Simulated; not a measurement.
# O2S2La2Cu2, r2SCAN +U: a self-consistent calculation at fixed positions

Program: an electronic-structure code (development build), plane waves with its own PAW datasets. The cell matches entry 1532334 of the Crystallography Open Database, at 0.980 times its volume per atom.

## Input

Lengths are in Å, energies in eV and positions fractional. Keys for the starting density, mixing and convergence are left out.

```yaml
crystal:
  lattice:
    - [3.96870784, 0.0, 0.0]
    - [0.0, 3.96870784, 0.0]
    - [0.0, 0.0, 8.45872786]
  atoms:
    - { symbol: O, position: [0.25, 0.75, 0.0] }
    - { symbol: O, position: [0.75, 0.25, 0.0] }
    - { symbol: S, position: [0.25, 0.25, 0.661] }
    - { symbol: S, position: [0.75, 0.75, 0.339] }
    - { symbol: La, position: [0.25, 0.25, 0.1478] }
    - { symbol: La, position: [0.75, 0.75, 0.8522] }
    - { symbol: Cu, position: [0.25, 0.75, 0.5] }
    - { symbol: Cu, position: [0.75, 0.25, 0.5] }
kpoints:
  mp_grid: { grid: [5, 5, 2], shift: [0.0, 0.0, 0.5] }
magnetization:
  spin_polarized: false
scf:
  occupations: { method: fermi_dirac }
hamiltonian:
  pseudopotentials: { kind: paw }
  xc: r2scan
  hubbard:
    projectors: all-electron-ortho-atomic
    sites: [{ species: Cu, l: d, u: 3.34, j: 0.83 }]
basis:
  ecutwfc: 500
```

## Result

- Free energy: -28753.1478 eV per cell, -3594.1435 eV per atom (its zero depends on the PAW datasets)
- Energy extrapolated to zero smearing: -28753.1478 eV per cell
- Valence electrons: 84
- k-points at the start of the run: 6
- Spin: not polarised

Electrons near each atom are the smooth valence density's integral over a sphere (radii in Å: O 0.95, S 1.32, La 1.40, Cu 1.40). The spheres may overlap, only waves up to 11 Å⁻¹ are summed, and the values aren't ionic charges.

| Atom | Electrons |
|---|---|
| O 1 | 5.78 |
| O 2 | 5.78 |
| S 3 | 5.49 |
| S 4 | 5.49 |
| La 5 | 8.31 |
| La 6 | 8.31 |
| Cu 7 | 18.66 |
| Cu 8 | 18.66 |

Eigenvalues of the Hubbard occupation matrices (for one spin):

- Cu 7 3d: 0.98 0.98 0.98 0.99 0.99
- Cu 8 3d: 0.98 0.98 0.98 0.99 0.99

Long-wave Fourier components of the smooth valence density, as its integral over the cell times exp(-iG·r), in electrons:

| h k l | d, Å | Re | Im |
|---|---|---|---|
| 0 0 1 | 8.459 | -19.3 | 0.00 |
| 0 0 2 | 4.229 | 36.5 | 0.00 |
| 0 1 1 | 3.593 | -2.52 | 0.00 |
| 0 1 -1 | 3.593 | 2.52 | 0.00 |
| 1 0 1 | 3.593 | -2.52 | 0.00 |
| 1 0 -1 | 3.593 | 2.52 | 0.00 |
| 0 1 2 | 2.894 | -11.7 | 0.00 |
| 0 1 -2 | 2.894 | 11.7 | 0.00 |
| 1 0 2 | 2.894 | -11.7 | 0.00 |
| 1 0 -2 | 2.894 | 11.7 | 0.00 |
| 0 0 3 | 2.820 | -21.7 | 0.00 |
| 1 1 0 | 2.806 | 25.3 | 0.00 |
| 1 -1 0 | 2.806 | -25.3 | 0.00 |
| 1 1 1 | 2.663 | -20.9 | 0.00 |

This state isn't known to be the ground state.
